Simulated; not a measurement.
# B2N3Ce3Ni2, PBE: a self-consistent calculation at fixed positions

Program: an electronic-structure code (development build), plane waves with its own PAW datasets. The cell matches entry 1510978 of the Crystallography Open Database, at 0.979 times its volume per atom.

## Input

Lengths are in Å, energies in eV and positions fractional. Keys for the starting density, mixing and convergence are left out.

```yaml
crystal:
  lattice:
    - [0.0, 3.555906, 0.0]
    - [3.555906, 0.0, 0.0]
    - [1.777953, 1.777953, -10.068465]
  atoms:
    - { symbol: B, position: [0.19767, 0.19767, 0.60466] }
    - { symbol: B, position: [0.80233, 0.80233, 0.39534] }
    - { symbol: "N", position: [0.11431, 0.11431, 0.77138] }
    - { symbol: "N", position: [0.88569, 0.88569, 0.22862] }
    - { symbol: Ce, position: [0.37306, 0.37306, 0.25388] }
    - { symbol: Ce, position: [0.62694, 0.62694, 0.74612] }
    - { symbol: "N", position: [0.5, 0.5, 0.0] }
    - { symbol: Ce, position: [0.0, 0.0, 0.0] }
    - { symbol: Ni, position: [0.25, 0.75, 0.5] }
    - { symbol: Ni, position: [0.75, 0.25, 0.5] }
kpoints:
  mp_grid: { grid: [5, 5, 2], shift: [0.0, 0.0, 0.0] }
magnetization:
  spin_polarized: false
scf:
  occupations: { method: fermi_dirac }
  lower_state_search: "off"
hamiltonian:
  pseudopotentials: { kind: paw }
  xc: pbe
basis:
  ecutwfc: 420
```

## Result

- Free energy: -32880.6731 eV per cell, -3288.0673 eV per atom (its zero depends on the PAW datasets)
- Energy extrapolated to zero smearing: -32880.4910 eV per cell
- Valence electrons: 93
- k-points at the start of the run: 18
- Spin: not polarised

Electrons near each atom are the smooth valence density's integral over a sphere (radii in Å: B 1.15, N 1.02, Ce 1.40, Ni 1.38). The spheres may overlap, only waves up to 11 Å⁻¹ are summed, and the values aren't ionic charges.

| Atom | Electrons |
|---|---|
| B 1 | 3.15 |
| B 2 | 3.15 |
| N 3 | 4.94 |
| N 4 | 4.94 |
| Ce 5 | 9.48 |
| Ce 6 | 9.48 |
| N 7 | 4.79 |
| Ce 8 | 9.55 |
| Ni 9 | 18.34 |
| Ni 10 | 18.34 |

Long-wave Fourier components of the smooth valence density, as its integral over the cell times exp(-iG·r), in electrons:

| h k l | d, Å | Re | Im |
|---|---|---|---|
| 0 0 1 | 10.069 | -22.9 | 0.00 |
| 0 0 2 | 5.034 | 21.2 | 0.00 |
| 0 1 0 | 3.502 | 0.68 | 0.00 |
| 0 1 1 | 3.502 | 0.68 | 0.00 |
| 1 0 0 | 3.502 | 0.68 | 0.00 |
| 1 0 1 | 3.502 | 0.68 | 0.00 |
| 0 0 3 | 3.356 | -20.3 | 0.00 |
| 0 1 2 | 3.142 | 2.30 | 0.00 |
| 0 1 -1 | 3.142 | 2.30 | 0.00 |
| 1 0 2 | 3.142 | 2.30 | 0.00 |
| 1 0 -1 | 3.142 | 2.30 | 0.00 |
| 0 1 3 | 2.666 | 1.90 | 0.00 |
| 0 1 -2 | 2.666 | 1.90 | 0.00 |
| 1 0 3 | 2.666 | 1.90 | 0.00 |

This state isn't known to be the ground state.
